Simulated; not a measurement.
# MnO3Ca, PBE: a self-consistent calculation at fixed positions

Program: an electronic-structure code (development build), plane waves with its own PAW datasets. The cell is a known structure type with other elements put in, at an estimated volume. It was generated, and needn't be a real material.

## Input

Lengths are in Å, energies in eV and positions fractional. Keys for the starting density, mixing and convergence are left out.

```yaml
crystal:
  lattice:
    - [3.88409308, 0.0, 0.0]
    - [0.0, 3.88409308, 0.0]
    - [0.0, 0.0, 3.88409308]
  atoms:
    - { symbol: Mn, position: [0.0, 0.0, 0.0], spin: 3.0 }
    - { symbol: O, position: [0.5, 0.0, 0.0] }
    - { symbol: O, position: [0.0, 0.5, 0.0] }
    - { symbol: O, position: [0.0, 0.0, 0.5] }
    - { symbol: Ca, position: [0.5, 0.5, 0.5] }
kpoints:
  mp_grid: { grid: [5, 5, 5], shift: [0.0, 0.0, 0.0] }
magnetization:
  spin_polarized: true
scf:
  occupations: { method: gaussian, width: 0.0426 }
hamiltonian:
  pseudopotentials: { kind: paw }
  xc: pbe
basis:
  ecutwfc: 420
```

## Result

- Free energy: -7421.4007 eV per cell, -1484.2801 eV per atom (its zero depends on the PAW datasets)
- Energy extrapolated to zero smearing: -7421.3996 eV per cell
- Valence electrons: 43
- k-points at the start of the run: 10
- Spin: collinear
- Total spin moment of the cell: about 3.1 μB

Electrons near each atom are the smooth valence density's integral over a sphere (radii in Å: Mn 1.40, O 0.95, Ca 1.40). The spheres may overlap, only waves up to 11 Å⁻¹ are summed, and the values aren't ionic charges. The spin moments are the program's own, from other spheres that don't overlap.

| Atom | Electrons | Spin moment, μB |
|---|---|---|
| Mn 1 | 15.38 | 2.47 |
| O 2 | 5.65 | 0.09 |
| O 3 | 5.65 | 0.09 |
| O 4 | 5.65 | 0.09 |
| Ca 5 | 8.32 | 0.01 |

Long-wave Fourier components of the smooth valence density, as its integral over the cell times exp(-iG·r), in electrons:

| h k l | d, Å | Re | Im |
|---|---|---|---|
| 0 0 1 | 3.884 | 9.96 | 0.00 |
| 0 1 0 | 3.884 | 9.96 | 0.00 |
| 1 0 0 | 3.884 | 9.96 | 0.00 |
| 0 1 1 | 2.747 | 10.6 | 0.00 |
| 0 1 -1 | 2.747 | 10.6 | 0.00 |
| 1 0 1 | 2.747 | 10.6 | 0.00 |
| 1 0 -1 | 2.747 | 10.6 | 0.00 |
| 1 1 0 | 2.747 | 10.6 | 0.00 |
| 1 -1 0 | 2.747 | 10.6 | 0.00 |
| 1 1 1 | 2.243 | -6.34 | 0.00 |
| 1 1 -1 | 2.243 | -6.34 | 0.00 |
| 1 -1 1 | 2.243 | -6.34 | 0.00 |
| 1 -1 -1 | 2.243 | -6.34 | 0.00 |
| 0 0 2 | 1.942 | 19.2 | 0.00 |

This state isn't known to be the ground state.
